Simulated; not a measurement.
# Cr2Ni2, r2SCAN: a self-consistent calculation at fixed positions

Program: an electronic-structure code (development build), plane waves with its own PAW datasets. The cell is a known structure type with other elements put in, then strained and with its atoms displaced. It was generated, and needn't be a real material.

## Input

Lengths are in Å, energies in eV and positions fractional. Keys for the starting density, mixing and convergence are left out.

```yaml
crystal:
  lattice:
    - [3.25962, -0.005877, -0.049442]
    - [-1.6349, 2.702704, 0.019457]
    - [-0.077137, -0.009483, 5.084138]
  atoms:
    - { symbol: Cr, position: [0.974953, 0.99768, 0.991436] }
    - { symbol: Cr, position: [0.005493, 0.024266, 0.510538] }
    - { symbol: Ni, position: [0.355506, 0.680962, 0.256272] }
    - { symbol: Ni, position: [0.656444, 0.316551, 0.757266] }
kpoints:
  mp_grid: { grid: [6, 7, 4], shift: [0.5, 0.5, 0.5] }
magnetization:
  spin_polarized: false
scf:
  occupations: { method: fermi_dirac }
  lower_state_search: "off"
hamiltonian:
  pseudopotentials: { kind: paw }
  xc: r2scan
basis:
  ecutwfc: 500
```

## Result

- Free energy: -18451.1347 eV per cell, -4612.7837 eV per atom (its zero depends on the PAW datasets)
- Energy extrapolated to zero smearing: -18451.0476 eV per cell
- Valence electrons: 64
- k-points at the start of the run: 84
- Spin: not polarised

Electrons near each atom are the smooth valence density's integral over a sphere (radii in Å: Cr 1.40, Ni 1.38). The spheres may overlap, only waves up to 11 Å⁻¹ are summed, and the values aren't ionic charges.

| Atom | Electrons |
|---|---|
| Cr 1 | 14.24 |
| Cr 2 | 14.22 |
| Ni 3 | 18.46 |
| Ni 4 | 18.71 |

Long-wave Fourier components of the smooth valence density, as its integral over the cell times exp(-iG·r), in electrons:

| h k l | d, Å | Re | Im |
|---|---|---|---|
| 0 0 1 | 5.082 | 0.11 | 1.45 |
| 1 -1 0 | 2.795 | 4.68 | 2.92 |
| 1 0 0 | 2.785 | 2.35 | 1.66 |
| 0 1 0 | 2.700 | 6.63 | -1.28 |
| 0 0 2 | 2.541 | -8.37 | 1.93 |
| 1 -1 -1 | 2.474 | -21.1 | -0.71 |
| 1 0 -1 | 2.472 | 19.7 | 0.64 |
| 1 -1 1 | 2.424 | 20.7 | -0.69 |
| 1 0 1 | 2.414 | -19.6 | 4.07 |
| 0 1 -1 | 2.388 | -21.7 | -0.77 |
| 0 1 1 | 2.380 | 21.8 | 1.52 |
| 1 0 -2 | 1.904 | 24.2 | 1.47 |
| 1 -1 -2 | 1.903 | 22.0 | 2.13 |
| 1 -1 2 | 1.858 | 21.5 | 0.12 |

This state isn't known to be the ground state.
